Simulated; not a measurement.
# Rb2Li2Cu2O8, PBE: a self-consistent calculation at fixed positions

Program: an electronic-structure code (development build), plane waves with its own PAW datasets. The cell is a known structure type with other elements put in, at an estimated volume. It was generated, and needn't be a real material.

## Input

Lengths are in Å, energies in eV and positions fractional. Keys for the starting density, mixing and convergence are left out.

```yaml
crystal:
  lattice:
    - [5.426218, 0.0, 0.0]
    - [-2.713109, 4.699246, 0.0]
    - [0.0, 0.0, 9.085413]
  atoms:
    - { symbol: Rb, position: [0.0, 0.0, 0.0] }
    - { symbol: Rb, position: [0.0, 0.0, 0.5] }
    - { symbol: Li, position: [0.3333, 0.6667, 0.18] }
    - { symbol: Li, position: [0.6666, 0.3333, 0.68] }
    - { symbol: Cu, position: [0.3333, 0.6667, 0.792], spin: 1.0 }
    - { symbol: Cu, position: [0.6666, 0.3333, 0.292], spin: 1.0 }
    - { symbol: O, position: [0.3333, 0.6667, 0.969] }
    - { symbol: O, position: [0.6666, 0.3333, 0.469] }
    - { symbol: O, position: [0.409, 0.368, 0.2345] }
    - { symbol: O, position: [0.041, 0.409, 0.7345] }
    - { symbol: O, position: [0.632, 0.041, 0.2345] }
    - { symbol: O, position: [0.591, 0.632, 0.7345] }
    - { symbol: O, position: [0.959, 0.591, 0.2345] }
    - { symbol: O, position: [0.368, 0.959, 0.7345] }
kpoints:
  mp_grid: { grid: [4, 4, 2], shift: [0.0, 0.0, 0.0] }
magnetization:
  spin_polarized: true
scf:
  occupations: { method: methfessel_paxton, width: 0.0965 }
hamiltonian:
  pseudopotentials: { kind: paw }
  xc: pbe
basis:
  ecutwfc: 420
```

## Result

- Free energy: -24717.7517 eV per cell, -1765.5537 eV per atom (its zero depends on the PAW datasets)
- Energy extrapolated to zero smearing: -24717.7523 eV per cell
- Valence electrons: 110
- k-points at the start of the run: 20
- Spin: collinear
- Total spin moment of the cell: about 2.0 μB

Electrons near each atom are the smooth valence density's integral over a sphere (radii in Å: Rb 1.40, Li 1.40, Cu 1.40, O 0.95). The spheres may overlap, only waves up to 11 Å⁻¹ are summed, and the values aren't ionic charges. The spin moments are the program's own, from other spheres that don't overlap.

| Atom | Electrons | Spin moment, μB |
|---|---|---|
| Rb 1 | 7.46 | 0.00 |
| Rb 2 | 7.46 | 0.00 |
| Li 3 | 3.71 | 0.01 |
| Li 4 | 3.71 | 0.01 |
| Cu 5 | 22.74 | 0.30 |
| Cu 6 | 22.74 | 0.30 |
| O 7 | 5.67 | 0.12 |
| O 8 | 5.67 | 0.12 |
| O 9 | 5.69 | 0.12 |
| O 10 | 5.69 | 0.12 |
| O 11 | 5.69 | 0.12 |
| O 12 | 5.69 | 0.12 |
| O 13 | 5.69 | 0.12 |
| O 14 | 5.69 | 0.12 |

Long-wave Fourier components of the smooth valence density, as its integral over the cell times exp(-iG·r), in electrons:

| h k l | d, Å | Re | Im |
|---|---|---|---|
| 0 1 0 | 4.699 | -17.5 | 0.00 |
| 1 0 0 | 4.699 | -17.5 | -0.01 |
| 1 -1 0 | 4.699 | -17.5 | -0.01 |
| 0 0 2 | 4.543 | -40.4 | 10.8 |
| 0 1 1 | 4.174 | -29.7 | 17.2 |
| 0 1 -1 | 4.174 | 29.7 | 17.2 |
| 1 0 1 | 4.174 | 29.7 | -17.2 |
| 1 0 -1 | 4.174 | -29.7 | -17.2 |
| 1 -1 1 | 4.174 | -29.7 | 17.2 |
| 1 -1 -1 | 4.174 | 29.7 | 17.2 |
| 0 1 2 | 3.266 | 23.8 | -6.66 |
| 0 1 -2 | 3.266 | 23.8 | 6.66 |
| 1 0 2 | 3.266 | 23.8 | -6.66 |
| 1 0 -2 | 3.266 | 23.8 | 6.67 |

This state isn't known to be the ground state.
